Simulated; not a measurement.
# I2O2Cl, PBE: a self-consistent calculation at fixed positions

Program: an electronic-structure code (development build), plane waves with its own PAW datasets. The cell is a crystal's, with a point defect. It was generated, and needn't be a real material.

## Input

Lengths are in Å, energies in eV and positions fractional. Keys for the starting density, mixing and convergence are left out.

```yaml
crystal:
  lattice:
    - [4.104016, -0.001676, -0.011789]
    - [-0.001453, 3.338741, 0.027192]
    - [-0.023434, 0.062365, 8.162803]
  atoms:
    - { symbol: I, position: [0.019872, 0.518368, 0.117694] }
    - { symbol: I, position: [0.509596, 0.98838, 0.863572] }
    - { symbol: O, position: [0.992606, 0.965339, 0.97854] }
    - { symbol: O, position: [0.503918, 0.50104, 0.041711] }
    - { symbol: Cl, position: [0.526868, 0.536741, 0.644874] }
kpoints:
  mp_grid: { grid: [5, 5, 3], shift: [0.5, 0.0, 0.5] }
magnetization:
  spin_polarized: false
scf:
  occupations: { method: gaussian, width: 0.1829 }
hamiltonian:
  pseudopotentials: { kind: paw }
  xc: pbe
basis:
  ecutwfc: 420
```

## Result

- Free energy: -17228.4879 eV per cell, -3445.6976 eV per atom (its zero depends on the PAW datasets)
- Energy extrapolated to zero smearing: -17228.4571 eV per cell
- Valence electrons: 53
- k-points at the start of the run: 38
- Spin: not polarised

Electrons near each atom are the smooth valence density's integral over a sphere (radii in Å: I 1.40, O 0.95, Cl 1.28). The spheres may overlap, only waves up to 11 Å⁻¹ are summed, and the values aren't ionic charges.

| Atom | Electrons |
|---|---|
| I 1 | 15.52 |
| I 2 | 15.29 |
| O 3 | 5.85 |
| O 4 | 5.71 |
| Cl 5 | 6.30 |

Long-wave Fourier components of the smooth valence density, as its integral over the cell times exp(-iG·r), in electrons:

| h k l | d, Å | Re | Im |
|---|---|---|---|
| 0 0 1 | 8.162 | 29.0 | 5.58 |
| 1 0 0 | 4.104 | -4.71 | 0.36 |
| 0 0 2 | 4.081 | 7.38 | -5.88 |
| 1 0 -1 | 3.675 | 5.79 | 17.3 |
| 1 0 1 | 3.658 | 1.61 | -18.6 |
| 0 1 0 | 3.338 | -3.87 | 4.03 |
| 0 1 1 | 3.107 | 0.91 | 15.4 |
| 0 1 -1 | 3.073 | 1.87 | -11.7 |
| 1 0 -2 | 2.902 | 4.76 | 12.7 |
| 1 0 2 | 2.885 | 2.27 | -12.8 |
| 0 0 3 | 2.721 | -3.91 | -2.42 |
| 0 1 2 | 2.604 | -0.34 | 23.7 |
| 1 -1 0 | 2.591 | -6.83 | 0.64 |
| 1 1 0 | 2.589 | -6.89 | 1.82 |

This state isn't known to be the ground state.
